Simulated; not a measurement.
# Pd3Tl3Ce3, PBE: a self-consistent calculation at fixed positions

Program: an electronic-structure code (development build), plane waves with its own PAW datasets. The cell is disordered. It was generated, and needn't be a real material.

## Input

Lengths are in Å, energies in eV and positions fractional. Keys for the starting density, mixing and convergence are left out.

```yaml
crystal:
  lattice:
    - [6.101249, -0.038154, -0.971218]
    - [-0.317187, 6.843734, -0.326272]
    - [0.383109, -0.371011, 5.313959]
  atoms:
    - { symbol: Pd, position: [0.867009, 0.657985, 0.672018] }
    - { symbol: Tl, position: [0.849219, 0.011719, 0.252157] }
    - { symbol: Tl, position: [0.248464, 0.890389, 0.679383] }
    - { symbol: Tl, position: [0.745259, 0.393416, 0.26745] }
    - { symbol: Pd, position: [0.541792, 0.756777, 0.365561] }
    - { symbol: Pd, position: [0.175239, 0.536151, 0.325621] }
    - { symbol: Ce, position: [0.331418, 0.124044, 0.225436] }
    - { symbol: Ce, position: [0.946068, 0.242352, 0.780748] }
    - { symbol: Ce, position: [0.430554, 0.511662, 0.840737] }
kpoints:
  mp_grid: { grid: [3, 3, 4], shift: [0.5, 0.0, 0.5] }
magnetization:
  spin_polarized: false
scf:
  occupations: { method: fermi_dirac }
  lower_state_search: "off"
hamiltonian:
  pseudopotentials: { kind: paw }
  xc: pbe
basis:
  ecutwfc: 420
```

## Result

- Free energy: -74978.2410 eV per cell, -8330.9157 eV per atom (its zero depends on the PAW datasets)
- Energy extrapolated to zero smearing: -74977.8779 eV per cell
- Valence electrons: 129
- k-points at the start of the run: 18
- Spin: not polarised

Electrons near each atom are the smooth valence density's integral over a sphere (radii in Å: Pd 1.40, Tl 1.40, Ce 1.40). The spheres may overlap, only waves up to 11 Å⁻¹ are summed, and the values aren't ionic charges.

| Atom | Electrons |
|---|---|
| Pd 1 | 17.26 |
| Tl 2 | 11.50 |
| Tl 3 | 11.51 |
| Tl 4 | 11.61 |
| Pd 5 | 17.39 |
| Pd 6 | 17.28 |
| Ce 7 | 9.41 |
| Ce 8 | 9.41 |
| Ce 9 | 9.35 |

Long-wave Fourier components of the smooth valence density, as its integral over the cell times exp(-iG·r), in electrons:

| h k l | d, Å | Re | Im |
|---|---|---|---|
| 0 1 0 | 6.799 | -15.5 | 17.5 |
| 1 0 0 | 6.146 | 4.57 | 1.73 |
| 0 0 1 | 5.280 | -22.9 | -16.0 |
| 1 -1 0 | 4.690 | -2.76 | 8.21 |
| 0 1 -1 | 4.447 | 11.6 | -19.5 |
| 1 1 0 | 4.439 | -1.49 | -11.1 |
| 1 0 -1 | 4.199 | -2.13 | -13.5 |
| 0 1 1 | 3.940 | -2.52 | -20.3 |
| 1 0 1 | 3.836 | 0.00 | 11.1 |
| 1 1 -1 | 3.674 | 1.89 | 3.62 |
| 1 -1 1 | 3.535 | 28.1 | 3.20 |
| 1 -1 -1 | 3.479 | -16.7 | -7.40 |
| 0 2 0 | 3.400 | 4.77 | -8.88 |
| 1 1 1 | 3.176 | 16.0 | 4.25 |

This state isn't known to be the ground state.
